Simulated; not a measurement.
# Ag2AsKH4, PBE: a self-consistent calculation at fixed positions

Program: an electronic-structure code (development build), plane waves with its own PAW datasets. The cell is a known structure type with other elements put in, at an estimated volume. It was generated, and needn't be a real material.

## Input

Lengths are in Å, energies in eV and positions fractional. Keys for the starting density, mixing and convergence are left out.

```yaml
crystal:
  lattice:
    - [-2.918381, 2.918381, 3.50089]
    - [2.918381, -2.918381, 3.50089]
    - [2.918381, 2.918381, -3.50089]
  atoms:
    - { symbol: Ag, position: [0.25, 0.75, 0.5] }
    - { symbol: Ag, position: [0.75, 0.25, 0.5] }
    - { symbol: As, position: [0.0, 0.0, 0.0] }
    - { symbol: K, position: [0.5, 0.5, 0.0] }
    - { symbol: H, position: [0.0315, 0.6965, 0.0] }
    - { symbol: H, position: [0.3035, 0.3035, 0.335] }
    - { symbol: H, position: [0.6965, 0.0315, 0.0] }
    - { symbol: H, position: [0.9685, 0.9685, 0.665] }
kpoints:
  mp_grid: { grid: [4, 4, 4], shift: [0.0, 0.0, 0.0] }
magnetization:
  spin_polarized: false
scf:
  occupations: { method: fermi_dirac, width: 0.1334 }
  lower_state_search: "off"
hamiltonian:
  pseudopotentials: { kind: paw }
  xc: pbe
basis:
  ecutwfc: 420
```

## Result

- Free energy: -21634.7402 eV per cell, -2704.3425 eV per atom (its zero depends on the PAW datasets)
- Energy extrapolated to zero smearing: -21634.6931 eV per cell
- Valence electrons: 66
- k-points at the start of the run: 13
- Spin: not polarised

Electrons near each atom are the smooth valence density's integral over a sphere (radii in Å: Ag 1.40, As 1.40, K 1.40, H 0.66). The spheres may overlap, only waves up to 11 Å⁻¹ are summed, and the values aren't ionic charges.

| Atom | Electrons |
|---|---|
| Ag 1 | 17.96 |
| Ag 2 | 17.96 |
| As 3 | 14.23 |
| K 4 | 7.87 |
| H 5 | 0.61 |
| H 6 | 0.61 |
| H 7 | 0.61 |
| H 8 | 0.61 |

Long-wave Fourier components of the smooth valence density, as its integral over the cell times exp(-iG·r), in electrons:

| h k l | d, Å | Re | Im |
|---|---|---|---|
| 0 1 0 | 4.483 | 6.61 | 0.00 |
| 0 1 -1 | 4.483 | 6.61 | 0.00 |
| 1 0 0 | 4.483 | 6.61 | 0.00 |
| 1 0 -1 | 4.483 | 6.61 | 0.00 |
| 0 0 1 | 4.127 | -11.5 | 0.00 |
| 1 -1 0 | 4.127 | -11.5 | 0.00 |
| 1 1 -1 | 3.501 | -11.7 | 0.00 |
| 1 -1 1 | 2.918 | 38.2 | 0.00 |
| 1 -1 -1 | 2.918 | 38.2 | 0.00 |
| 2 0 -1 | 2.670 | 36.7 | -1.74 |
| 0 2 -1 | 2.670 | 36.7 | -1.74 |
| 1 1 0 | 2.670 | 36.7 | 1.74 |
| 1 1 -2 | 2.670 | 36.7 | 1.74 |
| 2 -1 -1 | 2.446 | 4.23 | -1.23 |

This state isn't known to be the ground state.
